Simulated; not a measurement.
# Pd4In4Eu4, PBE: a self-consistent calculation at fixed positions

Program: an electronic-structure code (development build), plane waves with its own PAW datasets. The cell is strained, with displaced atoms. It was generated, and needn't be a real material.

## Input

Lengths are in Å, energies in eV and positions fractional. Keys for the starting density, mixing and convergence are left out.

```yaml
crystal:
  lattice:
    - [7.588332, -0.022476, -0.028849]
    - [-0.013424, 4.518934, -0.055821]
    - [-0.032921, -0.106652, 9.066849]
  atoms:
    - { symbol: Pd, position: [0.145306, 0.279537, 0.062748] }
    - { symbol: Pd, position: [0.347507, 0.760942, 0.562189] }
    - { symbol: Pd, position: [0.642022, 0.257781, 0.441071] }
    - { symbol: Pd, position: [0.853794, 0.742387, 0.942081] }
    - { symbol: In, position: [0.261647, 0.254258, 0.369918] }
    - { symbol: In, position: [0.234182, 0.737724, 0.873862] }
    - { symbol: In, position: [0.771063, 0.241665, 0.133686] }
    - { symbol: In, position: [0.732927, 0.761122, 0.624284] }
    - { symbol: Eu, position: [0.048064, 0.258842, 0.658064] }
    - { symbol: Eu, position: [0.473626, 0.766994, 0.194961] }
    - { symbol: Eu, position: [0.534551, 0.242959, 0.822603] }
    - { symbol: Eu, position: [0.972059, 0.731624, 0.313286] }
kpoints:
  mp_grid: { grid: [3, 4, 2], shift: [0.5, 0.0, 0.5] }
magnetization:
  spin_polarized: false
scf:
  occupations: { method: fermi_dirac }
  lower_state_search: "off"
hamiltonian:
  pseudopotentials: { kind: paw }
  xc: pbe
basis:
  ecutwfc: 420
```

## Result

- Free energy: -85328.3516 eV per cell, -7110.6960 eV per atom (its zero depends on the PAW datasets)
- Energy extrapolated to zero smearing: -85326.5427 eV per cell
- Valence electrons: 192
- k-points at the start of the run: 12
- Spin: not polarised

Electrons near each atom are the smooth valence density's integral over a sphere (radii in Å: Pd 1.40, In 1.40, Eu 1.40). The spheres may overlap, only waves up to 11 Å⁻¹ are summed, and the values aren't ionic charges.

| Atom | Electrons |
|---|---|
| Pd 1 | 17.10 |
| Pd 2 | 17.11 |
| Pd 3 | 17.10 |
| Pd 4 | 17.07 |
| In 5 | 11.57 |
| In 6 | 11.50 |
| In 7 | 11.53 |
| In 8 | 11.50 |
| Eu 9 | 14.69 |
| Eu 10 | 14.68 |
| Eu 11 | 14.67 |
| Eu 12 | 14.71 |

Long-wave Fourier components of the smooth valence density, as its integral over the cell times exp(-iG·r), in electrons:

| h k l | d, Å | Re | Im |
|---|---|---|---|
| 0 0 1 | 9.065 | -2.71 | -2.87 |
| 1 0 0 | 7.588 | 0.52 | -1.79 |
| 1 0 -1 | 5.840 | 14.3 | 3.46 |
| 1 0 1 | 5.797 | 16.6 | 0.40 |
| 0 0 2 | 4.532 | 9.51 | -1.65 |
| 0 1 0 | 4.518 | -3.21 | 0.05 |
| 0 1 -1 | 4.083 | 2.92 | 0.14 |
| 0 1 1 | 4.005 | -7.32 | 2.41 |
| 1 0 -2 | 3.904 | 5.08 | 4.44 |
| 1 -1 0 | 3.892 | -5.01 | 1.71 |
| 1 0 2 | 3.878 | 1.68 | -4.17 |
| 1 1 0 | 3.872 | -6.66 | 2.55 |
| 2 0 0 | 3.794 | -8.45 | -4.23 |
| 1 -1 1 | 3.599 | 10.9 | 1.72 |

This state isn't known to be the ground state.
